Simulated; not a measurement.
# Ru2O4, PBE: a self-consistent calculation at fixed positions

Program: an electronic-structure code (development build), plane waves with its own PAW datasets. The cell matches entry 1538150 of the Crystallography Open Database, at 1.040 times its volume per atom.

## Input

Lengths are in Å, energies in eV and positions fractional. Keys for the starting density, mixing and convergence are left out.

```yaml
crystal:
  lattice:
    - [4.580247, 0.0, 0.0]
    - [0.0, 4.580247, 0.0]
    - [0.0, 0.0, 3.157533]
  atoms:
    - { symbol: Ru, position: [0.0, 0.0, 0.0], spin: 2, spin_axis: [0.44721, 0.0, 0.89443] }
    - { symbol: Ru, position: [0.5, 0.5, 0.5], spin: 2, spin_axis: [0.44721, 0.0, -0.89443] }
    - { symbol: O, position: [0.31, 0.31, 0.0] }
    - { symbol: O, position: [0.19, 0.81, 0.5] }
    - { symbol: O, position: [0.69, 0.69, 0.0] }
    - { symbol: O, position: [0.81, 0.19, 0.5] }
kpoints:
  mp_grid: { grid: [4, 4, 6], shift: [0.0, 0.0, 0.0] }
magnetization:
  noncollinear: true
  spin_orbit: false
scf:
  occupations: { method: methfessel_paxton, width: 0.0275 }
hamiltonian:
  pseudopotentials: { kind: paw }
  xc: pbe
basis:
  ecutwfc: 420
```

## Result

- Free energy: -14023.2920 eV per cell, -2337.2153 eV per atom (its zero depends on the PAW datasets)
- Energy extrapolated to zero smearing: -14023.2921 eV per cell
- Valence electrons: 56
- k-points at the start of the run: 24
- Spin: spinor wavefunctions
- Total spin moment of the cell: about (0.0, 0.0, 0.0) μB

Electrons near each atom are the smooth valence density's integral over a sphere (radii in Å: Ru 1.40, O 0.95). The spheres may overlap, only waves up to 11 Å⁻¹ are summed, and the values aren't ionic charges. The spin moments are the program's own, under a smooth weight round each atom that overlaps its neighbours', so an atom can show some of a neighbour's spin and they needn't add up to the total.

| Atom | Electrons | Spin moment (x, y, z), μB |
|---|---|---|
| Ru 1 | 15.59 | 0.00, 0.00, 0.06 |
| Ru 2 | 15.59 | 0.00, 0.00, -0.06 |
| O 3 | 5.68 | 0.00, 0.00, -0.01 |
| O 4 | 5.68 | 0.00, 0.00, 0.01 |
| O 5 | 5.68 | 0.00, 0.00, -0.01 |
| O 6 | 5.68 | 0.00, 0.00, 0.01 |

Long-wave Fourier components of the smooth valence density, as its integral over the cell times exp(-iG·r), in electrons:

| h k l | d, Å | Re | Im |
|---|---|---|---|
| 1 1 0 | 3.239 | 22.6 | 0.00 |
| 1 -1 0 | 3.239 | 22.6 | 0.00 |
| 0 1 1 | 2.600 | 10.6 | 0.00 |
| 0 1 -1 | 2.600 | 10.6 | 0.00 |
| 1 0 1 | 2.600 | 10.6 | 0.00 |
| 1 0 -1 | 2.600 | 10.6 | 0.00 |
| 0 2 0 | 2.290 | 3.97 | 0.00 |
| 2 0 0 | 2.290 | 3.97 | 0.00 |
| 1 1 1 | 2.261 | -11.9 | 0.00 |
| 1 1 -1 | 2.261 | -11.9 | 0.00 |
| 1 -1 1 | 2.261 | 11.9 | 0.00 |
| 1 -1 -1 | 2.261 | 11.9 | 0.00 |
| 1 2 0 | 2.048 | 7.94 | 0.00 |
| 1 -2 0 | 2.048 | -7.94 | 0.00 |

This state isn't known to be the ground state.
